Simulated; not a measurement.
# Ge4Au4Sr, a composed functional: a self-consistent calculation at fixed positions

Program: an electronic-structure code (development build), plane waves with its own PAW datasets. The system is an isolated atom, molecule or cluster in a periodic box.

## Input

Lengths are in Å, energies in eV and positions fractional. Keys for the starting density, mixing and convergence are left out.

```yaml
crystal:
  lattice:
    - [15.779302, 0.0, 0.0]
    - [0.0, 15.582907, 0.0]
    - [0.0, 0.0, 15.894556]
  atoms:
    - { symbol: Ge, position: [0.647395713, 0.658598793, 0.499179161] }
    - { symbol: Au, position: [0.662848, 0.544019301, 0.403947681] }
    - { symbol: Au, position: [0.383538513, 0.624965231, 0.440771164] }
    - { symbol: Ge, position: [0.337152, 0.464882604, 0.640088232] }
    - { symbol: Au, position: [0.365623183, 0.356082912, 0.549296336] }
    - { symbol: Ge, position: [0.402328853, 0.516229227, 0.334707274] }
    - { symbol: Sr, position: [0.507599721, 0.496893619, 0.523015532] }
    - { symbol: Au, position: [0.611527146, 0.453731674, 0.665292726] }
    - { symbol: Ge, position: [0.635729474, 0.341401207, 0.581921271] }
kpoints:
  mp_grid: { grid: [1, 1, 1], shift: [0.0, 0.0, 0.0] }
magnetization:
  spin_polarized: false
scf:
  occupations: { method: fermi_dirac }
  lower_state_search: "off"
hamiltonian:
  pseudopotentials: { kind: paw }
  xc: { exchange: { b88: 0.54, rpbe: 0.46 }, correlation: lyp }
basis:
  ecutwfc: 420
```

## Result

- Free energy: -73414.9469 eV per cell, -8157.2163 eV per atom (its zero depends on the PAW datasets)
- Energy extrapolated to zero smearing: -73414.7207 eV per cell
- Valence electrons: 142
- k-points at the start of the run: 1
- Spin: not polarised

Electrons near each atom are the smooth valence density's integral over a sphere (radii in Å: Ge 1.40, Au 1.40, Sr 1.40). The spheres may overlap, only waves up to 11 Å⁻¹ are summed, and the values aren't ionic charges.

| Atom | Electrons |
|---|---|
| Ge 1 | 12.60 |
| Au 2 | 17.77 |
| Au 3 | 17.76 |
| Ge 4 | 12.71 |
| Au 5 | 17.82 |
| Ge 6 | 12.55 |
| Sr 7 | 8.05 |
| Au 8 | 17.89 |
| Ge 9 | 12.78 |

Long-wave Fourier components of the smooth valence density, as its integral over the cell times exp(-iG·r), in electrons:

| h k l | d, Å | Re | Im |
|---|---|---|---|
| 0 0 1 | 15.895 | -111 | 11.2 |
| 1 0 0 | 15.779 | -95.4 | 3.68 |
| 0 1 0 | 15.583 | -112 | -3.52 |
| 1 0 1 | 11.198 | 69.8 | -10.2 |
| 1 0 -1 | 11.198 | 78.5 | 3.77 |
| 0 1 1 | 11.127 | 110 | -7.25 |
| 0 1 -1 | 11.127 | 58.6 | 7.41 |
| 1 1 0 | 11.088 | 70.6 | 0.47 |
| 1 -1 0 | 11.088 | 81.1 | -4.67 |
| 1 1 1 | 9.094 | -64.7 | 6.75 |
| 1 1 -1 | 9.094 | -35.7 | -3.36 |
| 1 -1 1 | 9.094 | -44.1 | 6.25 |
| 1 -1 -1 | 9.094 | -83.1 | -1.76 |
| 0 0 2 | 7.947 | 44.3 | -12.1 |

This state isn't known to be the ground state.
